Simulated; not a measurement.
# PtCl6, a composed functional: a self-consistent calculation at fixed positions

Program: an electronic-structure code (development build), plane waves with its own PAW datasets. The system is an isolated atom, molecule or cluster in a periodic box.

## Input

Lengths are in Å, energies in eV and positions fractional. Keys for the starting density, mixing and convergence are left out.

```yaml
crystal:
  lattice:
    - [15.685768, 0.0, 0.0]
    - [0.0, 15.685768, 0.0]
    - [0.0, 0.0, 15.685768]
  atoms:
    - { symbol: Pt, position: [0.5, 0.5, 0.5] }
    - { symbol: Cl, position: [0.655125308, 0.5, 0.5] }
    - { symbol: Cl, position: [0.5, 0.655125308, 0.5] }
    - { symbol: Cl, position: [0.344874692, 0.5, 0.5] }
    - { symbol: Cl, position: [0.5, 0.344874692, 0.5] }
    - { symbol: Cl, position: [0.5, 0.5, 0.655125308] }
    - { symbol: Cl, position: [0.5, 0.5, 0.344874692] }
kpoints:
  mp_grid: { grid: [1, 1, 1], shift: [0.0, 0.0, 0.0] }
magnetization:
  spin_polarized: false
scf:
  occupations: { method: gaussian, width: 0.0777 }
  lower_state_search: "off"
hamiltonian:
  pseudopotentials: { kind: paw }
  xc: { exchange: { rpw86: 0.35, slater: 0.65 }, correlation: pbe }
basis:
  ecutwfc: 420
```

## Result

- Free energy: -18609.0714 eV per cell, -2658.4388 eV per atom (its zero depends on the PAW datasets)
- Energy extrapolated to zero smearing: -18608.9895 eV per cell
- Valence electrons: 60
- k-points at the start of the run: 1
- Spin: not polarised

Electrons near each atom are the smooth valence density's integral over a sphere (radii in Å: Pt 1.40, Cl 1.28). The spheres may overlap, only waves up to 11 Å⁻¹ are summed, and the values aren't ionic charges.

| Atom | Electrons |
|---|---|
| Pt 1 | 16.74 |
| Cl 2 | 6.00 |
| Cl 3 | 6.00 |
| Cl 4 | 6.00 |
| Cl 5 | 6.00 |
| Cl 6 | 6.00 |
| Cl 7 | 6.00 |

Long-wave Fourier components of the smooth valence density, as its integral over the cell times exp(-iG·r), in electrons:

| h k l | d, Å | Re | Im |
|---|---|---|---|
| 0 0 1 | 15.686 | -52.5 | 0.00 |
| 0 1 0 | 15.686 | -52.5 | 0.00 |
| 1 0 0 | 15.686 | -52.5 | 0.00 |
| 0 1 1 | 11.091 | 45.4 | 0.00 |
| 0 1 -1 | 11.091 | 45.4 | 0.00 |
| 1 0 1 | 11.091 | 45.4 | 0.00 |
| 1 0 -1 | 11.091 | 45.4 | 0.00 |
| 1 1 0 | 11.091 | 45.4 | 0.00 |
| 1 -1 0 | 11.091 | 45.4 | 0.00 |
| 1 1 1 | 9.056 | -38.6 | 0.00 |
| 1 1 -1 | 9.056 | -38.6 | 0.00 |
| 1 -1 1 | 9.056 | -38.6 | 0.00 |
| 1 -1 -1 | 9.056 | -38.6 | 0.00 |
| 0 0 2 | 7.843 | 36.9 | 0.00 |

This state isn't known to be the ground state.
